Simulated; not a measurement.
# Mn2I4, PBE: a self-consistent calculation at fixed positions

Program: an electronic-structure code (development build), plane waves with its own PAW datasets. The cell is strained, with displaced atoms. It was generated, and needn't be a real material.

## Input

Lengths are in Å, energies in eV and positions fractional. Keys for the starting density, mixing and convergence are left out.

```yaml
crystal:
  lattice:
    - [6.283835, 3.637778, 0.077893]
    - [-2.09278, 3.634604, -0.007717]
    - [4.258483, 0.027494, 6.954076]
  atoms:
    - { symbol: Mn, position: [0.025236, 0.039402, 0.992026] }
    - { symbol: Mn, position: [0.492777, 0.491968, 0.003968] }
    - { symbol: I, position: [0.042059, 0.580493, 0.23436] }
    - { symbol: I, position: [0.537358, 0.150679, 0.234287] }
    - { symbol: I, position: [0.437656, 0.86897, 0.767358] }
    - { symbol: I, position: [0.959105, 0.421069, 0.785124] }
kpoints:
  mp_grid: { grid: [3, 5, 3], shift: [0.0, 0.0, 0.5] }
magnetization:
  spin_polarized: false
scf:
  occupations: { method: fermi_dirac }
  lower_state_search: "off"
hamiltonian:
  pseudopotentials: { kind: paw }
  xc: pbe
basis:
  ecutwfc: 420
```

## Result

- Free energy: -37847.1352 eV per cell, -6307.8559 eV per atom (its zero depends on the PAW datasets)
- Energy extrapolated to zero smearing: -37846.9036 eV per cell
- Valence electrons: 98
- k-points at the start of the run: 23
- Spin: not polarised

Electrons near each atom are the smooth valence density's integral over a sphere (radii in Å: Mn 1.40, I 1.40). The spheres may overlap, only waves up to 11 Å⁻¹ are summed, and the values aren't ionic charges.

| Atom | Electrons |
|---|---|
| Mn 1 | 14.12 |
| Mn 2 | 13.96 |
| I 3 | 15.06 |
| I 4 | 15.03 |
| I 5 | 15.06 |
| I 6 | 15.04 |

Long-wave Fourier components of the smooth valence density, as its integral over the cell times exp(-iG·r), in electrons:

| h k l | d, Å | Re | Im |
|---|---|---|---|
| 0 0 1 | 6.910 | 35.5 | 0.01 |
| 1 0 1 | 6.484 | 3.11 | -1.08 |
| 1 0 0 | 6.371 | 0.37 | -5.10 |
| 0 1 -1 | 4.017 | 5.01 | -6.47 |
| 0 1 0 | 4.009 | -6.41 | -4.46 |
| 1 0 2 | 3.928 | 0.06 | 4.10 |
| 1 0 -1 | 3.853 | -0.13 | -3.55 |
| 1 1 0 | 3.635 | -3.44 | -3.45 |
| 2 0 1 | 3.630 | 2.78 | -3.49 |
| 1 -1 1 | 3.628 | -0.67 | -0.17 |
| 0 0 2 | 3.455 | -20.9 | 3.42 |
| 2 0 2 | 3.242 | -18.9 | -2.07 |
| 1 -1 2 | 3.231 | 54.5 | 1.25 |
| 1 1 1 | 3.227 | 52.0 | -3.63 |

This state isn't known to be the ground state.
